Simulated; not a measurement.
# Ni4Tb2P4, PBE: a self-consistent calculation at fixed positions

Program: an electronic-structure code (development build), plane waves with its own PAW datasets. The cell is strained, with displaced atoms. It was generated, and needn't be a real material.

## Input

Lengths are in Å, energies in eV and positions fractional. Keys for the starting density, mixing and convergence are left out.

```yaml
crystal:
  lattice:
    - [-2.00404, 1.841126, 4.484123]
    - [3.745464, -0.015884, -0.101984]
    - [1.972271, 5.694188, -4.567857]
  atoms:
    - { symbol: Ni, position: [0.127249, 0.215886, 0.662527] }
    - { symbol: Ni, position: [0.630033, 0.153024, 0.152823] }
    - { symbol: Ni, position: [0.295423, 0.728914, 0.845925] }
    - { symbol: Ni, position: [0.896949, 0.772095, 0.369084] }
    - { symbol: Tb, position: [0.995425, 0.985469, 0.972671] }
    - { symbol: Tb, position: [0.502217, 0.99161, 0.476008] }
    - { symbol: P, position: [0.056443, 0.357434, 0.323199] }
    - { symbol: P, position: [0.585504, 0.439771, 0.808599] }
    - { symbol: P, position: [0.418154, 0.569897, 0.145573] }
    - { symbol: P, position: [0.93342, 0.583344, 0.684614] }
kpoints:
  mp_grid: { grid: [4, 5, 3], shift: [0.5, 0.5, 0.0] }
magnetization:
  spin_polarized: false
scf:
  occupations: { method: fermi_dirac }
  lower_state_search: "off"
hamiltonian:
  pseudopotentials: { kind: paw }
  xc: pbe
basis:
  ecutwfc: 420
```

## Result

- Free energy: -46264.2030 eV per cell, -4626.4203 eV per atom (its zero depends on the PAW datasets)
- Energy extrapolated to zero smearing: -46263.4489 eV per cell
- Valence electrons: 130
- k-points at the start of the run: 30
- Spin: not polarised

Electrons near each atom are the smooth valence density's integral over a sphere (radii in Å: Ni 1.38, Tb 1.40, P 1.39). The spheres may overlap, only waves up to 11 Å⁻¹ are summed, and the values aren't ionic charges.

| Atom | Electrons |
|---|---|
| Ni 1 | 18.79 |
| Ni 2 | 18.66 |
| Ni 3 | 19.05 |
| Ni 4 | 18.60 |
| Tb 5 | 17.37 |
| Tb 6 | 17.16 |
| P 7 | 5.60 |
| P 8 | 5.26 |
| P 9 | 5.50 |
| P 10 | 6.59 |

Long-wave Fourier components of the smooth valence density, as the integral over the cell of the density times exp(-iG·r), in electrons:

| h k l | d, Å | Re | Im |
|---|---|---|---|
| 0 0 1 | 6.995 | -0.58 | 3.14 |
| 1 0 0 | 4.609 | 8.84 | -4.57 |
| 1 0 -1 | 4.448 | -32.1 | -12.5 |
| 1 -1 -1 | 3.518 | 12.0 | -3.94 |
| 0 0 2 | 3.498 | 1.30 | 9.24 |
| 1 0 1 | 3.441 | 32.3 | 6.39 |
| 0 1 0 | 3.383 | 29.3 | 4.01 |
| 1 -1 0 | 3.329 | -4.32 | 1.63 |
| 1 0 -2 | 3.246 | -5.63 | -4.02 |
| 0 1 1 | 3.246 | -0.10 | -7.64 |
| 1 -1 -2 | 2.986 | -6.03 | -4.06 |
| 0 1 -1 | 2.877 | 0.06 | 7.06 |
| 1 -1 1 | 2.667 | -17.8 | 9.90 |
| 0 1 2 | 2.642 | -24.9 | 3.61 |

This state isn't known to be the ground state. Spin polarisation was switched off, and a magnetic state may lie much lower.
